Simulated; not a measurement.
# Li4Ir4B4, a composed functional: a self-consistent calculation at fixed positions

Program: an electronic-structure code (development build), plane waves with its own PAW datasets. The cell is strained, with displaced atoms. It was generated, and needn't be a real material.

## Input

Lengths are in Å, energies in eV and positions fractional. Keys for the starting density, mixing and convergence are left out.

```yaml
crystal:
  lattice:
    - [-0.02513, 4.864499, 3.13137]
    - [-0.218012, -4.72649, 2.924808]
    - [5.417712, 0.041259, -3.236128]
  atoms:
    - { symbol: Li, position: [0.491275, 0.490155, 0.992578] }
    - { symbol: Li, position: [0.008655, 0.504911, 0.509863] }
    - { symbol: Li, position: [0.001967, 0.511738, 0.004861] }
    - { symbol: Li, position: [0.001322, 0.999885, 0.510583] }
    - { symbol: Ir, position: [0.501332, 0.241748, 0.511262] }
    - { symbol: Ir, position: [0.245629, 0.991397, 0.995079] }
    - { symbol: Ir, position: [0.495691, 0.726865, 0.482225] }
    - { symbol: Ir, position: [0.746224, 0.998104, 0.003585] }
    - { symbol: B, position: [0.199475, 0.305424, 0.249213] }
    - { symbol: B, position: [0.559272, 0.958527, 0.249247] }
    - { symbol: B, position: [0.792822, 0.686705, 0.739101] }
    - { symbol: B, position: [0.452425, 0.055597, 0.749772] }
kpoints:
  mp_grid: { grid: [4, 4, 4], shift: [0.5, 0.5, 0.5] }
magnetization:
  spin_polarized: false
scf:
  occupations: { method: fermi_dirac }
  lower_state_search: "off"
hamiltonian:
  pseudopotentials: { kind: paw }
  xc: { exchange: r2scan, correlation: pbe }
basis:
  ecutwfc: 500
```

## Result

- Free energy: -49239.3698 eV per cell, -4103.2808 eV per atom (its zero depends on the PAW datasets)
- Energy extrapolated to zero smearing: -49239.3434 eV per cell
- Valence electrons: 92
- k-points at the start of the run: 32
- Spin: not polarised

Electrons near each atom are the smooth valence density's integral over a sphere (radii in Å: Li 1.40, Ir 1.40, B 1.15). The spheres may overlap, only waves up to 11 Å⁻¹ are summed, and the values aren't ionic charges.

| Atom | Electrons |
|---|---|
| Li 1 | 2.99 |
| Li 2 | 2.91 |
| Li 3 | 2.94 |
| Li 4 | 2.83 |
| Ir 5 | 16.44 |
| Ir 6 | 16.29 |
| Ir 7 | 16.44 |
| Ir 8 | 16.29 |
| B 9 | 3.35 |
| B 10 | 3.06 |
| B 11 | 3.28 |
| B 12 | 3.02 |

Long-wave Fourier components of the smooth valence density, as its integral over the cell times exp(-iG·r), in electrons:

| h k l | d, Å | Re | Im |
|---|---|---|---|
| 0 0 1 | 5.280 | 0.01 | -0.12 |
| 1 -1 0 | 4.788 | 0.18 | -0.24 |
| 1 0 -1 | 4.766 | 24.5 | -0.45 |
| 0 1 -1 | 4.686 | 24.0 | 0.67 |
| 1 0 0 | 4.595 | -25.0 | -0.37 |
| 0 1 0 | 4.372 | 22.8 | 0.64 |
| 1 -1 1 | 3.627 | 6.17 | -0.03 |
| 1 -1 -1 | 3.472 | -8.26 | 0.07 |
| 1 1 -1 | 3.019 | 0.24 | 0.13 |
| 0 1 -2 | 3.008 | 17.1 | 0.91 |
| 1 0 -2 | 2.982 | -15.2 | 1.03 |
| 1 0 1 | 2.858 | 14.1 | 0.47 |
| 2 -1 0 | 2.778 | -19.0 | -0.42 |
| 2 -1 -1 | 2.776 | -17.0 | -0.80 |

This state isn't known to be the ground state.
